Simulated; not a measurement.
# Nb2Pt4, PBE +U: a self-consistent calculation at fixed positions

Program: an electronic-structure code (development build), plane waves with its own PAW datasets. The cell is a known structure type with other elements put in, at an estimated volume. It was generated, and needn't be a real material.

## Input

Lengths are in Å, energies in eV and positions fractional. Keys for the starting density, mixing and convergence are left out.

```yaml
crystal:
  lattice:
    - [0.0, 4.782306, 0.0]
    - [4.199135, -2.391153, 0.0]
    - [0.0, 0.0, -4.741329]
  atoms:
    - { symbol: Nb, position: [0.22, 0.0, 0.75], spin: 1.0 }
    - { symbol: Nb, position: [0.78, 0.0, 0.25], spin: 1.0 }
    - { symbol: Pt, position: [0.887, 0.334, 0.75] }
    - { symbol: Pt, position: [0.113, 0.666, 0.25] }
    - { symbol: Pt, position: [0.447, 0.334, 0.25] }
    - { symbol: Pt, position: [0.553, 0.666, 0.75] }
kpoints:
  mp_grid: { grid: [4, 4, 4], shift: [0.0, 0.0, 0.0] }
magnetization:
  spin_polarized: true
scf:
  occupations: { method: fermi_dirac }
hamiltonian:
  pseudopotentials: { kind: paw }
  xc: pbe
  hubbard:
    sites: [{ species: Nb, l: d, u_eff: 2.72 }]
    projectors: all-electron-ortho-atomic
basis:
  ecutwfc: 420
```

## Result

- Free energy: -59194.2086 eV per cell, -9865.7014 eV per atom (its zero depends on the PAW datasets)
- Energy extrapolated to zero smearing: -59194.1705 eV per cell
- Valence electrons: 98
- k-points at the start of the run: 21
- Spin: collinear, with every site's spin moment under 0.01 μB

Electrons near each atom are the smooth valence density's integral over a sphere (radii in Å: Nb 1.40, Pt 1.40). The spheres may overlap, only waves up to 11 Å⁻¹ are summed, and the values aren't ionic charges.

| Atom | Electrons |
|---|---|
| Nb 1 | 11.36 |
| Nb 2 | 11.36 |
| Pt 3 | 17.21 |
| Pt 4 | 17.21 |
| Pt 5 | 17.21 |
| Pt 6 | 17.21 |

Long-wave Fourier components of the smooth valence density, as the integral over the cell of the density times exp(-iG·r), in electrons:

| h k l | d, Å | Re | Im |
|---|---|---|---|
| 0 1 0 | 4.199 | -9.63 | 0.00 |
| 1 0 0 | 4.156 | -1.75 | 0.00 |
| 1 -1 0 | 4.156 | -1.75 | 0.00 |
| 1 0 1 | 3.125 | -8.26 | 0.00 |
| 1 0 -1 | 3.125 | 8.26 | 0.00 |
| 1 -1 1 | 3.125 | -8.26 | 0.00 |
| 1 -1 -1 | 3.125 | 8.26 | 0.00 |
| 1 1 0 | 2.416 | 8.17 | 0.00 |
| 1 -2 0 | 2.416 | 8.17 | 0.00 |
| 2 -1 0 | 2.391 | -40.5 | 0.00 |
| 0 0 2 | 2.371 | -43.1 | 0.00 |
| 1 1 1 | 2.153 | 36.4 | 0.00 |
| 1 1 -1 | 2.153 | -36.4 | 0.00 |
| 1 -2 1 | 2.153 | 36.4 | 0.00 |

This state isn't known to be the ground state.
